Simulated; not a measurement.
# Se12Cl4Ag4Sb8, a composed functional: a self-consistent calculation at fixed positions

Program: an electronic-structure code (development build), plane waves with its own PAW datasets. The cell is a slab in vacuum. It was generated, and needn't be a real material.

## Input

Lengths are in Å, energies in eV and positions fractional. Keys for the starting density, mixing and convergence are left out.

```yaml
crystal:
  lattice:
    - [4.067191, 0.0, 0.0]
    - [0.287454, -7.925056, 0.0]
    - [0.0, 0.0, 33.82463]
  atoms:
    - { symbol: Se, position: [0.21579, 0.829119, 0.214087] }
    - { symbol: Se, position: [0.145275, 0.49356, 0.53416] }
    - { symbol: Se, position: [0.708099, 0.841902, 0.113323] }
    - { symbol: Se, position: [0.661229, 0.479762, 0.438415] }
    - { symbol: Se, position: [0.235975, 0.152465, 0.052959] }
    - { symbol: Se, position: [0.163457, 0.804952, 0.377784] }
    - { symbol: Se, position: [0.697925, 0.510654, 0.271152] }
    - { symbol: Se, position: [0.612495, 0.162203, 0.597207] }
    - { symbol: Cl, position: [0.203522, 0.45981, 0.127977] }
    - { symbol: Cl, position: [0.145529, 0.106614, 0.45393] }
    - { symbol: Cl, position: [0.697659, 0.200225, 0.196363] }
    - { symbol: Cl, position: [0.640105, 0.846495, 0.520269] }
    - { symbol: Ag, position: [0.191112, 0.734154, 0.296358] }
    - { symbol: Ag, position: [0.105673, 0.393559, 0.623065] }
    - { symbol: Ag, position: [0.737314, 0.921652, 0.031521] }
    - { symbol: Ag, position: [0.649377, 0.567626, 0.353894] }
    - { symbol: Se, position: [0.238695, 0.670484, 0.030885] }
    - { symbol: Se, position: [0.175737, 0.337323, 0.3556] }
    - { symbol: Se, position: [0.695449, 0.981795, 0.298213] }
    - { symbol: Se, position: [0.595371, 0.647543, 0.620333] }
    - { symbol: Sb, position: [0.190954, 0.240791, 0.271159] }
    - { symbol: Sb, position: [0.091282, 0.897447, 0.602056] }
    - { symbol: Sb, position: [0.729116, 0.412882, 0.050321] }
    - { symbol: Sb, position: [0.654874, 0.061048, 0.376943] }
    - { symbol: Sb, position: [0.21468, 0.03221, 0.140088] }
    - { symbol: Sb, position: [0.122721, 0.682168, 0.468478] }
    - { symbol: Sb, position: [0.689853, 0.621544, 0.187678] }
    - { symbol: Sb, position: [0.629377, 0.267957, 0.511381] }
kpoints:
  mp_grid: { grid: [5, 3, 1], shift: [0.5, 0.0, 0.0] }
magnetization:
  spin_polarized: false
scf:
  occupations: { method: fermi_dirac }
  lower_state_search: "off"
hamiltonian:
  pseudopotentials: { kind: paw }
  xc: { exchange: r2scan, correlation: pbe }
basis:
  ecutwfc: 500
```

## Result

- Free energy: -152475.3965 eV per cell, -5445.5499 eV per atom (its zero depends on the PAW datasets)
- Energy extrapolated to zero smearing: -152475.3264 eV per cell
- Valence electrons: 416
- k-points at the start of the run: 8
- Spin: not polarised

Electrons near each atom are the smooth valence density's integral over a sphere (radii in Å: Se 1.40, Cl 1.28, Ag 1.40, Sb 1.40). The spheres may overlap, only waves up to 11 Å⁻¹ are summed, and the values aren't ionic charges.

| Atom | Electrons |
|---|---|
| Se 1 | 14.97 |
| Se 2 | 14.98 |
| Se 3 | 15.00 |
| Se 4 | 14.96 |
| Se 5 | 14.95 |
| Se 6 | 15.00 |
| Se 7 | 14.99 |
| Se 8 | 14.94 |
| Cl 9 | 6.17 |
| Cl 10 | 6.18 |
| Cl 11 | 6.19 |
| Cl 12 | 6.18 |
| Ag 13 | 17.94 |
| Ag 14 | 17.83 |
| Ag 15 | 17.86 |
| Ag 16 | 17.95 |
| Se 17 | 14.89 |
| Se 18 | 14.95 |
| Se 19 | 14.97 |
| Se 20 | 14.89 |
| Sb 21 | 12.68 |
| Sb 22 | 12.69 |
| Sb 23 | 12.65 |
| Sb 24 | 12.73 |
| Sb 25 | 12.77 |
| Sb 26 | 12.79 |
| Sb 27 | 12.73 |
| Sb 28 | 12.69 |

Long-wave Fourier components of the smooth valence density, as its integral over the cell times exp(-iG·r), in electrons:

| h k l | d, Å | Re | Im |
|---|---|---|---|
| 0 0 1 | 33.825 | -79.9 | -156 |
| 0 0 2 | 16.912 | 36.7 | -52.2 |
| 0 0 3 | 11.275 | 56.2 | 8.01 |
| 0 0 4 | 8.456 | -26.9 | -85.2 |
| 0 1 0 | 7.925 | -19.9 | 31.5 |
| 0 1 1 | 7.716 | 72.1 | 6.34 |
| 0 1 -1 | 7.716 | 12.9 | 18.5 |
| 0 1 2 | 7.176 | -8.74 | -27.6 |
| 0 1 -2 | 7.176 | -2.42 | 2.12 |
| 0 0 5 | 6.765 | 28.8 | -36.1 |
| 0 1 3 | 6.484 | 2.70 | -6.62 |
| 0 1 -3 | 6.484 | -4.95 | 17.0 |
| 0 1 4 | 5.782 | -21.2 | -6.41 |
| 0 1 -4 | 5.782 | 0.46 | 11.6 |

This state isn't known to be the ground state.
